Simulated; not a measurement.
# S2Au3In, PBEsol: a self-consistent calculation at fixed positions

Program: an electronic-structure code (development build), plane waves with its own PAW datasets. The cell is a known structure type with other elements put in, at an estimated volume. It was generated, and needn't be a real material.

## Input

Lengths are in Å, energies in eV and positions fractional. Keys for the starting density, mixing and convergence are left out.

```yaml
crystal:
  lattice:
    - [5.830838, 0.0, 0.0]
    - [-2.915419, 5.049654, 0.0]
    - [0.0, 0.0, 4.783698]
  atoms:
    - { symbol: S, position: [0.6667, 0.3333, 0.293] }
    - { symbol: S, position: [0.3333, 0.6667, 0.707] }
    - { symbol: Au, position: [0.5, 0.0, 0.0] }
    - { symbol: Au, position: [0.0, 0.5, 0.0] }
    - { symbol: Au, position: [0.5, 0.5, 0.0] }
    - { symbol: In, position: [0.0, 0.0, 0.5] }
kpoints:
  mp_grid: { grid: [4, 4, 4], shift: [0.0, 0.0, 0.0] }
magnetization:
  spin_polarized: false
scf:
  occupations: { method: fermi_dirac }
  lower_state_search: "off"
hamiltonian:
  pseudopotentials: { kind: paw }
  xc: pbesol
basis:
  ecutwfc: 420
```

## Result

- Free energy: -46315.7426 eV per cell, -7719.2904 eV per atom (its zero depends on the PAW datasets)
- Energy extrapolated to zero smearing: -46315.7398 eV per cell
- Valence electrons: 82
- k-points at the start of the run: 24
- Spin: not polarised

Electrons near each atom are the smooth valence density's integral over a sphere (radii in Å: S 1.32, Au 1.40, In 1.40). The spheres may overlap, only waves up to 11 Å⁻¹ are summed, and the values aren't ionic charges.

| Atom | Electrons |
|---|---|
| S 1 | 5.93 |
| S 2 | 5.93 |
| Au 3 | 18.21 |
| Au 4 | 18.21 |
| Au 5 | 18.21 |
| In 6 | 11.19 |

Long-wave Fourier components of the smooth valence density, as its integral over the cell times exp(-iG·r), in electrons:

| h k l | d, Å | Re | Im |
|---|---|---|---|
| 0 1 0 | 5.050 | -10.0 | 0.00 |
| 1 0 0 | 5.050 | -10.0 | 0.00 |
| 1 -1 0 | 5.050 | -10.0 | 0.00 |
| 0 0 1 | 4.784 | 34.0 | 0.00 |
| 0 1 1 | 3.473 | -25.9 | 0.00 |
| 0 1 -1 | 3.473 | -15.3 | 0.00 |
| 1 0 1 | 3.473 | -15.3 | 0.00 |
| 1 0 -1 | 3.473 | -25.9 | 0.00 |
| 1 -1 1 | 3.473 | -25.9 | 0.00 |
| 1 -1 -1 | 3.473 | -15.3 | 0.00 |
| 1 1 0 | 2.915 | 0.83 | 0.00 |
| 1 -2 0 | 2.915 | 0.83 | 0.00 |
| 2 -1 0 | 2.915 | 0.83 | 0.00 |
| 0 2 0 | 2.525 | 34.0 | 0.00 |

This state isn't known to be the ground state.
